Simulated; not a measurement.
# C3N3OFH8, r2SCAN: a self-consistent calculation at fixed positions

Program: an electronic-structure code (development build), plane waves with its own PAW datasets. The system is an isolated atom, molecule or cluster in a periodic box.

## Input

Lengths are in Å, energies in eV and positions fractional. Keys for the starting density, mixing and convergence are left out.

```yaml
crystal:
  lattice:
    - [11.858206, 0.0, 0.0]
    - [0.0, 11.553695, 0.0]
    - [0.0, 0.0, 11.222605]
  atoms:
    - { symbol: C, position: [0.578160622, 0.367340275, 0.602806519] }
    - { symbol: "N", position: [0.531566452, 0.478935081, 0.597170887] }
    - { symbol: O, position: [0.419362629, 0.476056098, 0.593848918] }
    - { symbol: C, position: [0.388048239, 0.469194079, 0.470449969] }
    - { symbol: C, position: [0.568984713, 0.535690247, 0.486789234] }
    - { symbol: "N", position: [0.479042933, 0.534223858, 0.398987959] }
    - { symbol: "N", position: [0.436190976, 0.643464461, 0.383576328] }
    - { symbol: F, position: [0.692719217, 0.366186467, 0.618370254] }
    - { symbol: H, position: [0.542157133, 0.315379516, 0.675316128] }
    - { symbol: H, position: [0.557380535, 0.324763356, 0.523292437] }
    - { symbol: H, position: [0.307280783, 0.50782336, 0.454532582] }
    - { symbol: H, position: [0.386982399, 0.383342823, 0.439027188] }
    - { symbol: H, position: [0.641796036, 0.496437826, 0.454584696] }
    - { symbol: H, position: [0.587571847, 0.625875195, 0.506296919] }
    - { symbol: H, position: [0.499440866, 0.684620484, 0.334592422] }
    - { symbol: H, position: [0.374518406, 0.635741302, 0.324683872] }
kpoints:
  mp_grid: { grid: [1, 1, 1], shift: [0.0, 0.0, 0.0] }
magnetization:
  spin_polarized: false
scf:
  occupations: { method: fermi_dirac }
  lower_state_search: "off"
hamiltonian:
  pseudopotentials: { kind: paw }
  xc: r2scan
basis:
  ecutwfc: 500
```

## Result

- Free energy: -3410.9189 eV per cell, -213.1824 eV per atom (its zero depends on the PAW datasets)
- Energy extrapolated to zero smearing: -3410.9189 eV per cell
- Valence electrons: 48
- k-points at the start of the run: 1
- Spin: not polarised

Electrons near each atom are the smooth valence density's integral over a sphere (radii in Å: C 1.06, N 1.02, O 0.95, F 0.96, H 0.66). The spheres may overlap, only waves up to 11 Å⁻¹ are summed, and the values aren't ionic charges.

| Atom | Electrons |
|---|---|
| C 1 | 5.15 |
| N 2 | 5.84 |
| O 3 | 6.07 |
| C 4 | 4.80 |
| C 5 | 4.93 |
| N 6 | 5.61 |
| N 7 | 5.64 |
| F 8 | 6.85 |
| H 9 | 0.89 |
| H 10 | 0.97 |
| H 11 | 0.91 |
| H 12 | 0.95 |
| H 13 | 0.96 |
| H 14 | 0.90 |
| H 15 | 0.93 |
| H 16 | 1.03 |

Long-wave Fourier components of the smooth valence density, as its integral over the cell times exp(-iG·r), in electrons:

| h k l | d, Å | Re | Im |
|---|---|---|---|
| 1 0 0 | 11.858 | -37.4 | 2.63 |
| 0 1 0 | 11.554 | -38.3 | -4.58 |
| 0 0 1 | 11.223 | -38.0 | 4.55 |
| 1 1 0 | 8.275 | 37.2 | 0.40 |
| 1 -1 0 | 8.275 | 23.4 | -1.59 |
| 1 0 1 | 8.151 | 22.4 | -3.37 |
| 1 0 -1 | 8.151 | 37.1 | -0.07 |
| 0 1 1 | 8.050 | 41.7 | 0.03 |
| 0 1 -1 | 8.050 | 20.2 | 7.32 |
| 1 1 1 | 6.660 | -32.3 | 3.68 |
| 1 1 -1 | 6.660 | -25.9 | -5.30 |
| 1 -1 1 | 6.660 | -7.67 | 0.14 |
| 1 -1 -1 | 6.660 | -32.1 | 2.22 |
| 2 0 0 | 5.929 | 16.3 | 0.79 |

This state isn't known to be the ground state.
